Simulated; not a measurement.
# ZrLuO3, r2SCAN: a self-consistent calculation at fixed positions

Program: an electronic-structure code (development build), plane waves with its own PAW datasets. The cell is a known structure type with other elements put in, at an estimated volume. It was generated, and needn't be a real material.

## Input

Lengths are in Å, energies in eV and positions fractional. Keys for the starting density, mixing and convergence are left out.

```yaml
crystal:
  lattice:
    - [3.97022, 0.0, 0.0]
    - [0.0, 3.97022, 0.0]
    - [0.0, 0.0, 3.97022]
  atoms:
    - { symbol: Zr, position: [0.5, 0.5, 0.5] }
    - { symbol: Lu, position: [0.0, 0.0, 0.0] }
    - { symbol: O, position: [0.5, 0.0, 0.0] }
    - { symbol: O, position: [0.0, 0.5, 0.0] }
    - { symbol: O, position: [0.0, 0.0, 0.5] }
kpoints:
  mp_grid: { grid: [5, 5, 5], shift: [0.5, 0.5, 0.5] }
magnetization:
  spin_polarized: false
scf:
  occupations: { method: fermi_dirac }
  lower_state_search: "off"
hamiltonian:
  pseudopotentials: { kind: paw }
  xc: r2scan
basis:
  ecutwfc: 500
```

## Result

- Free energy: -20647.3231 eV per cell, -4129.4646 eV per atom (its zero depends on the PAW datasets)
- Energy extrapolated to zero smearing: -20647.2708 eV per cell
- Valence electrons: 55
- k-points at the start of the run: 10
- Spin: not polarised

Electrons near each atom are the smooth valence density's integral over a sphere (radii in Å: Zr 1.40, Lu 1.40, O 0.95). The spheres may overlap, only waves up to 11 Å⁻¹ are summed, and the values aren't ionic charges.

| Atom | Electrons |
|---|---|
| Zr 1 | 9.49 |
| Lu 2 | 24.41 |
| O 3 | 5.81 |
| O 4 | 5.81 |
| O 5 | 5.81 |

Long-wave Fourier components of the smooth valence density, as its integral over the cell times exp(-iG·r), in electrons:

| h k l | d, Å | Re | Im |
|---|---|---|---|
| 0 0 1 | 3.970 | 17.6 | 0.00 |
| 0 1 0 | 3.970 | 17.6 | 0.00 |
| 1 0 0 | 3.970 | 17.6 | 0.00 |
| 0 1 1 | 2.807 | 17.7 | 0.00 |
| 0 1 -1 | 2.807 | 17.7 | 0.00 |
| 1 0 1 | 2.807 | 17.7 | 0.00 |
| 1 0 -1 | 2.807 | 17.7 | 0.00 |
| 1 1 0 | 2.807 | 17.7 | 0.00 |
| 1 -1 0 | 2.807 | 17.7 | 0.00 |
| 1 1 1 | 2.292 | -0.58 | 0.00 |
| 1 1 -1 | 2.292 | -0.58 | 0.00 |
| 1 -1 1 | 2.292 | -0.58 | 0.00 |
| 1 -1 -1 | 2.292 | -0.58 | 0.00 |
| 0 0 2 | 1.985 | 24.8 | 0.00 |

This state isn't known to be the ground state.
